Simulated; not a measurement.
# Nd2Ni2Mg10, a composed functional: a self-consistent calculation at fixed positions

Program: an electronic-structure code (development build), plane waves with its own PAW datasets. The cell is strained, with displaced atoms. It was generated, and needn't be a real material.

## Input

Lengths are in Å, energies in eV and positions fractional. Keys for the starting density, mixing and convergence are left out.

```yaml
crystal:
  lattice:
    - [4.575364, -0.063068, 0.056279]
    - [2.35795, -5.102068, 0.055699]
    - [-0.173179, 0.076115, -14.276713]
  atoms:
    - { symbol: Nd, position: [0.59286, 0.758258, 0.743019] }
    - { symbol: Nd, position: [0.353565, 0.241762, 0.255184] }
    - { symbol: Ni, position: [0.278275, 0.374787, 0.745793] }
    - { symbol: Ni, position: [0.664575, 0.663321, 0.259876] }
    - { symbol: Mg, position: [0.882768, 0.151446, 0.865494] }
    - { symbol: Mg, position: [0.140268, 0.765295, 0.353617] }
    - { symbol: Mg, position: [0.128616, 0.810606, 0.139057] }
    - { symbol: Mg, position: [0.955497, 0.15816, 0.634981] }
    - { symbol: Mg, position: [0.164982, 0.625502, 0.931758] }
    - { symbol: Mg, position: [0.789227, 0.385756, 0.436784] }
    - { symbol: Mg, position: [0.742895, 0.436381, 0.083547] }
    - { symbol: Mg, position: [0.273581, 0.576741, 0.588141] }
    - { symbol: Mg, position: [0.503776, 0.009799, 0.992606] }
    - { symbol: Mg, position: [0.497447, 0.993386, 0.503186] }
kpoints:
  mp_grid: { grid: [4, 4, 2], shift: [0.5, 0.0, 0.5] }
magnetization:
  spin_polarized: false
scf:
  occupations: { method: methfessel_paxton, width: 0.0216 }
  lower_state_search: "off"
hamiltonian:
  pseudopotentials: { kind: paw }
  xc:
    exchange: { pbe: { weight: 1.0, kappa: 0.491, mu: 0.1926 } }
    correlation: pbe
basis:
  ecutwfc: 420
```

## Result

- Free energy: -45406.5016 eV per cell, -3243.3215 eV per atom (its zero depends on the PAW datasets)
- Energy extrapolated to zero smearing: -45406.5018 eV per cell
- Valence electrons: 164
- k-points at the start of the run: 16
- Spin: not polarised

Electrons near each atom are the smooth valence density's integral over a sphere (radii in Å: Nd 1.40, Ni 1.38, Mg 1.40). The spheres may overlap, only waves up to 11 Å⁻¹ are summed, and the values aren't ionic charges.

| Atom | Electrons |
|---|---|
| Nd 1 | 11.51 |
| Nd 2 | 11.50 |
| Ni 3 | 17.37 |
| Ni 4 | 17.41 |
| Mg 5 | 8.89 |
| Mg 6 | 8.97 |
| Mg 7 | 8.92 |
| Mg 8 | 8.96 |
| Mg 9 | 8.89 |
| Mg 10 | 8.88 |
| Mg 11 | 8.88 |
| Mg 12 | 8.99 |
| Mg 13 | 8.86 |
| Mg 14 | 8.84 |

Long-wave Fourier components of the smooth valence density, as its integral over the cell times exp(-iG·r), in electrons:

| h k l | d, Å | Re | Im |
|---|---|---|---|
| 0 0 1 | 14.273 | -2.22 | 0.58 |
| 0 0 2 | 7.136 | -24.7 | -1.47 |
| 0 1 0 | 5.069 | -16.1 | 5.69 |
| 0 1 -1 | 4.792 | -17.3 | 1.36 |
| 0 1 1 | 4.761 | 22.6 | 4.52 |
| 0 0 3 | 4.758 | 7.04 | 3.95 |
| 1 1 0 | 4.212 | -2.90 | -2.59 |
| 0 1 -2 | 4.153 | 18.6 | -6.37 |
| 1 0 0 | 4.126 | -10.7 | -7.57 |
| 0 1 2 | 4.113 | 16.0 | -1.76 |
| 1 1 -1 | 4.069 | 16.5 | 5.69 |
| 1 1 1 | 4.011 | -15.5 | 4.77 |
| 1 0 -1 | 3.983 | -12.5 | -2.70 |
| 1 0 1 | 3.945 | 18.4 | 7.27 |

This state isn't known to be the ground state.
